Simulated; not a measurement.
# YB2Ru3, a composed functional: a self-consistent calculation at fixed positions

Program: an electronic-structure code (development build), plane waves with its own PAW datasets. The cell matches entry 1510826 of the Crystallography Open Database, at 1.047 times its volume per atom.

## Input

Lengths are in Å, energies in eV and positions fractional. Keys for the starting density, mixing and convergence are left out.

```yaml
crystal:
  lattice:
    - [5.565452, 0.0, 0.0]
    - [-2.782726, 4.819828, 0.0]
    - [0.0, 0.0, 3.074656]
  atoms:
    - { symbol: "Y", position: [0.0, 0.0, 0.0] }
    - { symbol: B, position: [0.3333, 0.6667, 0.0] }
    - { symbol: B, position: [0.6666, 0.3333, 0.0] }
    - { symbol: Ru, position: [0.5, 0.0, 0.5] }
    - { symbol: Ru, position: [0.5, 0.5, 0.5] }
    - { symbol: Ru, position: [0.0, 0.5, 0.5] }
kpoints:
  mp_grid: { grid: [4, 4, 6], shift: [0.0, 0.0, 0.0] }
magnetization:
  spin_polarized: false
scf:
  occupations: { method: tetrahedron }
  lower_state_search: "off"
hamiltonian:
  pseudopotentials: { kind: paw }
  xc: { exchange: { b88: 0.54, pbe: 0.46 }, correlation: pbesol }
basis:
  ecutwfc: 420
```

## Result

- Free energy: -21867.1468 eV per cell, -3644.5245 eV per atom (its zero depends on the PAW datasets)
- Valence electrons: 65
- k-points at the start of the run: 28
- Spin: not polarised

Electrons near each atom are the smooth valence density's integral over a sphere (radii in Å: Y 1.40, B 1.15, Ru 1.40). The spheres may overlap, only waves up to 11 Å⁻¹ are summed, and the values aren't ionic charges.

| Atom | Electrons |
|---|---|
| Y 1 | 8.92 |
| B 2 | 3.04 |
| B 3 | 3.04 |
| Ru 4 | 15.41 |
| Ru 5 | 15.41 |
| Ru 6 | 15.41 |

Long-wave Fourier components of the smooth valence density, as its integral over the cell times exp(-iG·r), in electrons:

| h k l | d, Å | Re | Im |
|---|---|---|---|
| 0 1 0 | 4.820 | -7.32 | 0.00 |
| 1 0 0 | 4.820 | -7.32 | 0.00 |
| 1 -1 0 | 4.820 | -7.32 | 0.00 |
| 0 0 1 | 3.075 | -21.4 | 0.00 |
| 1 1 0 | 2.783 | -1.97 | 0.00 |
| 1 -2 0 | 2.783 | -1.97 | 0.00 |
| 2 -1 0 | 2.783 | -1.97 | 0.00 |
| 0 1 1 | 2.592 | 11.6 | 0.00 |
| 0 1 -1 | 2.592 | 11.6 | 0.00 |
| 1 0 1 | 2.592 | 11.6 | 0.00 |
| 1 0 -1 | 2.592 | 11.6 | 0.00 |
| 1 -1 1 | 2.592 | 11.6 | 0.00 |
| 1 -1 -1 | 2.592 | 11.6 | 0.00 |
| 0 2 0 | 2.410 | 25.7 | 0.00 |

This state isn't known to be the ground state.
